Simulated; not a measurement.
# MgN2Be2, r2SCAN: a self-consistent calculation at fixed positions

Program: an electronic-structure code (development build), plane waves with its own PAW datasets. The cell is strained, with displaced atoms. It was generated, and needn't be a real material.

## Input

Lengths are in Å, energies in eV and positions fractional. Keys for the starting density, mixing and convergence are left out.

```yaml
crystal:
  lattice:
    - [1.415984, 2.507436, -0.028292]
    - [-1.349256, 2.468911, 0.022966]
    - [-0.088248, -0.005294, 5.100709]
  atoms:
    - { symbol: Mg, position: [0.011772, 0.958692, 0.026909] }
    - { symbol: "N", position: [0.303414, 0.292034, 0.267371] }
    - { symbol: "N", position: [0.693425, 0.637746, 0.707964] }
    - { symbol: Be, position: [0.323243, 0.336469, 0.650606] }
    - { symbol: Be, position: [0.677791, 0.660723, 0.395564] }
kpoints:
  mp_grid: { grid: [7, 7, 4], shift: [0.5, 0.5, 0.0] }
magnetization:
  spin_polarized: false
scf:
  occupations: { method: fermi_dirac }
  lower_state_search: "off"
hamiltonian:
  pseudopotentials: { kind: paw }
  xc: r2scan
basis:
  ecutwfc: 500
```

## Result

- Free energy: -2887.8471 eV per cell, -577.5694 eV per atom (its zero depends on the PAW datasets)
- Energy extrapolated to zero smearing: -2887.8471 eV per cell
- Valence electrons: 24
- k-points at the start of the run: 99
- Spin: not polarised

Electrons near each atom are the smooth valence density's integral over a sphere (radii in Å: Mg 1.40, N 1.02, Be 1.31). The spheres may overlap, only waves up to 11 Å⁻¹ are summed, and the values aren't ionic charges.

| Atom | Electrons |
|---|---|
| Mg 1 | 10.03 |
| N 2 | 5.28 |
| N 3 | 5.36 |
| Be 4 | 4.23 |
| Be 5 | 4.41 |

Long-wave Fourier components of the smooth valence density, as the integral over the cell of the density times exp(-iG·r), in electrons:

| h k l | d, Å | Re | Im |
|---|---|---|---|
| 0 0 1 | 5.098 | 5.01 | -1.37 |
| 0 0 2 | 2.549 | 0.43 | -3.14 |
| 1 1 0 | 2.487 | 2.05 | 0.25 |
| 1 0 0 | 2.444 | 4.20 | -0.49 |
| 0 1 0 | 2.388 | 3.27 | 1.06 |
| 1 1 -1 | 2.237 | 3.14 | 1.77 |
| 1 1 1 | 2.234 | 10.3 | 1.49 |
| 1 0 -1 | 2.232 | 11.2 | 0.19 |
| 0 1 1 | 2.188 | 2.69 | -0.71 |
| 1 0 1 | 2.177 | 1.96 | -1.93 |
| 0 1 -1 | 2.138 | 9.96 | 3.14 |
| 1 0 -2 | 1.793 | 5.12 | 1.43 |
| 1 1 -2 | 1.782 | 7.59 | 2.86 |
| 1 1 2 | 1.779 | 6.44 | -0.35 |

This state isn't known to be the ground state.
